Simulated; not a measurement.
# VF6Cs2Mo, a composed functional: a self-consistent calculation at fixed positions

Program: an electronic-structure code (development build), plane waves with its own PAW datasets. The cell is a slab in vacuum. It was generated, and needn't be a real material.

## Input

Lengths are in Å, energies in eV and positions fractional. Keys for the starting density, mixing and convergence are left out.

```yaml
crystal:
  lattice:
    - [6.379585, 0.0, 0.0]
    - [3.212443, 5.474114, 0.0]
    - [0.0, 0.0, 15.603151]
  atoms:
    - { symbol: V, position: [0.201764, 0.214438, 0.208194] }
    - { symbol: F, position: [0.072808, 0.471379, 0.28259] }
    - { symbol: F, position: [0.472432, 0.122201, 0.288734] }
    - { symbol: F, position: [0.37098, 0.913357, 0.128089] }
    - { symbol: F, position: [0.89909, 0.379651, 0.147854] }
    - { symbol: F, position: [0.296127, 0.373578, 0.153545] }
    - { symbol: F, position: [0.044134, 0.11806, 0.258642] }
    - { symbol: Cs, position: [0.498874, 0.556262, 0.30048] }
    - { symbol: Cs, position: [0.884369, 0.892647, 0.131081] }
    - { symbol: Mo, position: [0.518402, 0.56923, 0.034402] }
kpoints:
  mp_grid: { grid: [3, 4, 1], shift: [0.0, 0.5, 0.0] }
magnetization:
  spin_polarized: false
scf:
  occupations: { method: fermi_dirac }
  lower_state_search: "off"
hamiltonian:
  pseudopotentials: { kind: paw }
  xc:
    exchange: { pbe: { weight: 1.0, kappa: 0.887, mu: 0.2579 } }
    correlation: lda
basis:
  ecutwfc: 420
```

## Result

- Free energy: -24454.9498 eV per cell, -2445.4950 eV per atom (its zero depends on the PAW datasets)
- Energy extrapolated to zero smearing: -24454.6549 eV per cell
- Valence electrons: 87
- k-points at the start of the run: 6
- Spin: not polarised

Electrons near each atom are the smooth valence density's integral over a sphere (radii in Å: V 1.40, F 0.96, Cs 1.40, Mo 1.40). The spheres may overlap, only waves up to 11 Å⁻¹ are summed, and the values aren't ionic charges.

| Atom | Electrons |
|---|---|
| V 1 | 14.87 |
| F 2 | 6.76 |
| F 3 | 6.71 |
| F 4 | 6.70 |
| F 5 | 6.74 |
| F 6 | 6.84 |
| F 7 | 6.87 |
| Cs 8 | 6.69 |
| Cs 9 | 6.71 |
| Mo 10 | 12.17 |

Long-wave Fourier components of the smooth valence density, as its integral over the cell times exp(-iG·r), in electrons:

| h k l | d, Å | Re | Im |
|---|---|---|---|
| 0 0 1 | 15.603 | 29.2 | -66.4 |
| 0 0 2 | 7.802 | -29.0 | -27.2 |
| 1 1 0 | 5.522 | -7.21 | -14.7 |
| 1 0 0 | 5.502 | -4.99 | -18.0 |
| 0 1 0 | 5.474 | -9.58 | -15.8 |
| 1 1 1 | 5.206 | -4.45 | 4.91 |
| 1 1 -1 | 5.206 | 14.0 | -22.1 |
| 0 0 3 | 5.201 | -6.47 | 8.96 |
| 1 0 1 | 5.189 | -23.9 | -5.79 |
| 1 0 -1 | 5.189 | 11.7 | 1.24 |
| 0 1 1 | 5.165 | -25.4 | 4.63 |
| 0 1 -1 | 5.165 | 13.2 | 0.15 |
| 1 1 2 | 4.507 | 12.6 | 4.41 |
| 1 1 -2 | 4.507 | 27.4 | -2.26 |

This state isn't known to be the ground state.
